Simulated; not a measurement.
# O6Te2, a composed functional: a self-consistent calculation at fixed positions

Program: an electronic-structure code (development build), plane waves with its own PAW datasets. The cell is strained, with displaced atoms. It was generated, and needn't be a real material.

## Input

Lengths are in Å, energies in eV and positions fractional. Keys for the starting density, mixing and convergence are left out.

```yaml
crystal:
  lattice:
    - [2.31033, -4.329293, -0.109808]
    - [0.000783, 2.685066, -3.852934]
    - [5.101188, -0.037646, -0.026944]
  atoms:
    - { symbol: O, position: [0.088787, 0.710632, 0.762793] }
    - { symbol: O, position: [0.479257, 0.345271, 0.769394] }
    - { symbol: O, position: [0.892976, 0.160419, 0.731858] }
    - { symbol: O, position: [0.930397, 0.286101, 0.2477] }
    - { symbol: O, position: [0.502016, 0.628587, 0.251122] }
    - { symbol: O, position: [0.122672, 0.886625, 0.218504] }
    - { symbol: Te, position: [0.976155, 0.985172, 0.992919] }
    - { symbol: Te, position: [0.027452, 0.492856, 0.48585] }
kpoints:
  mp_grid: { grid: [5, 5, 4], shift: [0.0, 0.0, 0.5] }
magnetization:
  spin_polarized: false
scf:
  occupations: { method: fermi_dirac }
  lower_state_search: "off"
hamiltonian:
  pseudopotentials: { kind: paw }
  xc: { exchange: { rpbe: 0.62, slater: 0.38 }, correlation: pbe }
basis:
  ecutwfc: 420
```

## Result

- Free energy: -17162.1161 eV per cell, -2145.2645 eV per atom (its zero depends on the PAW datasets)
- Energy extrapolated to zero smearing: -17162.1160 eV per cell
- Valence electrons: 68
- k-points at the start of the run: 50
- Spin: not polarised

Electrons near each atom are the smooth valence density's integral over a sphere (radii in Å: O 0.95, Te 1.40). The spheres may overlap, only waves up to 11 Å⁻¹ are summed, and the values aren't ionic charges.

| Atom | Electrons |
|---|---|
| O 1 | 5.96 |
| O 2 | 5.80 |
| O 3 | 6.15 |
| O 4 | 6.08 |
| O 5 | 6.01 |
| O 6 | 5.89 |
| Te 7 | 16.09 |
| Te 8 | 17.07 |

Long-wave Fourier components of the smooth valence density, as its integral over the cell times exp(-iG·r), in electrons:

| h k l | d, Å | Re | Im |
|---|---|---|---|
| 0 0 1 | 4.273 | 1.56 | -0.46 |
| 1 0 1 | 4.047 | -1.16 | 1.69 |
| 1 -1 0 | 3.950 | 0.29 | 3.21 |
| 0 1 0 | 3.913 | -2.31 | -1.08 |
| 1 0 0 | 3.594 | 26.6 | -1.74 |
| 1 -1 1 | 3.453 | 24.9 | -4.10 |
| 0 1 1 | 3.452 | 25.2 | 3.12 |
| 1 -1 -1 | 2.550 | 11.7 | -2.79 |
| 1 0 2 | 2.546 | 10.6 | 0.50 |
| 0 1 -1 | 2.530 | 11.3 | 1.12 |
| 2 -1 1 | 2.452 | 5.53 | -1.82 |
| 1 1 1 | 2.433 | 2.91 | 1.96 |
| 1 -2 0 | 2.348 | 5.75 | -3.39 |
| 1 0 -1 | 2.218 | 0.91 | 1.42 |

This state isn't known to be the ground state.
